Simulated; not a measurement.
# Hg2Se2, r2SCAN: a self-consistent calculation at fixed positions

Program: an electronic-structure code (development build), plane waves with its own PAW datasets. The cell is strained, with displaced atoms. It was generated, and needn't be a real material.

## Input

Lengths are in Å, energies in eV and positions fractional. Keys for the starting density, mixing and convergence are left out.

```yaml
crystal:
  lattice:
    - [-3.179567, -0.051574, 3.205312]
    - [3.071133, -0.023622, 3.096878]
    - [0.027951, 6.201838, -0.075196]
  atoms:
    - { symbol: Hg, position: [0.018803, 0.999101, 0.007892] }
    - { symbol: Hg, position: [0.526845, 0.496339, 0.473401] }
    - { symbol: Se, position: [0.963001, 0.532281, 0.294499] }
    - { symbol: Se, position: [0.433064, 0.006575, 0.76818] }
kpoints:
  mp_grid: { grid: [4, 4, 3], shift: [0.0, 0.0, 0.0] }
magnetization:
  spin_polarized: false
scf:
  occupations: { method: gaussian, width: 0.293 }
  lower_state_search: "off"
hamiltonian:
  pseudopotentials: { kind: paw }
  xc: r2scan
basis:
  ecutwfc: 500
```

## Result

- Free energy: -38612.0708 eV per cell, -9653.0177 eV per atom (its zero depends on the PAW datasets)
- Energy extrapolated to zero smearing: -38612.0639 eV per cell
- Valence electrons: 72
- k-points at the start of the run: 26
- Spin: not polarised

Electrons near each atom are the smooth valence density's integral over a sphere (radii in Å: Hg 1.40, Se 1.40). The spheres may overlap, only waves up to 11 Å⁻¹ are summed, and the values aren't ionic charges.

| Atom | Electrons |
|---|---|
| Hg 1 | 18.54 |
| Hg 2 | 18.64 |
| Se 3 | 15.17 |
| Se 4 | 15.01 |

Long-wave Fourier components of the smooth valence density, as the integral over the cell of the density times exp(-iG·r), in electrons:

| h k l | d, Å | Re | Im |
|---|---|---|---|
| 0 0 1 | 6.200 | -2.09 | -3.28 |
| 1 0 0 | 4.514 | 0.92 | -1.57 |
| 0 1 0 | 4.361 | 0.29 | 1.82 |
| 1 0 -1 | 3.690 | 15.7 | 15.5 |
| 1 0 1 | 3.610 | 31.3 | -26.0 |
| 0 1 -1 | 3.585 | 30.0 | -25.3 |
| 0 1 1 | 3.549 | 35.3 | 24.5 |
| 1 1 0 | 3.149 | 4.12 | -7.86 |
| 1 -1 0 | 3.124 | 5.36 | -13.8 |
| 0 0 2 | 3.100 | 4.64 | 11.4 |
| 1 1 -1 | 2.835 | -1.20 | 2.17 |
| 1 -1 -1 | 2.799 | 1.89 | 4.14 |
| 1 1 1 | 2.781 | 5.07 | -2.08 |
| 1 -1 1 | 2.780 | 1.73 | -1.23 |

This state isn't known to be the ground state.
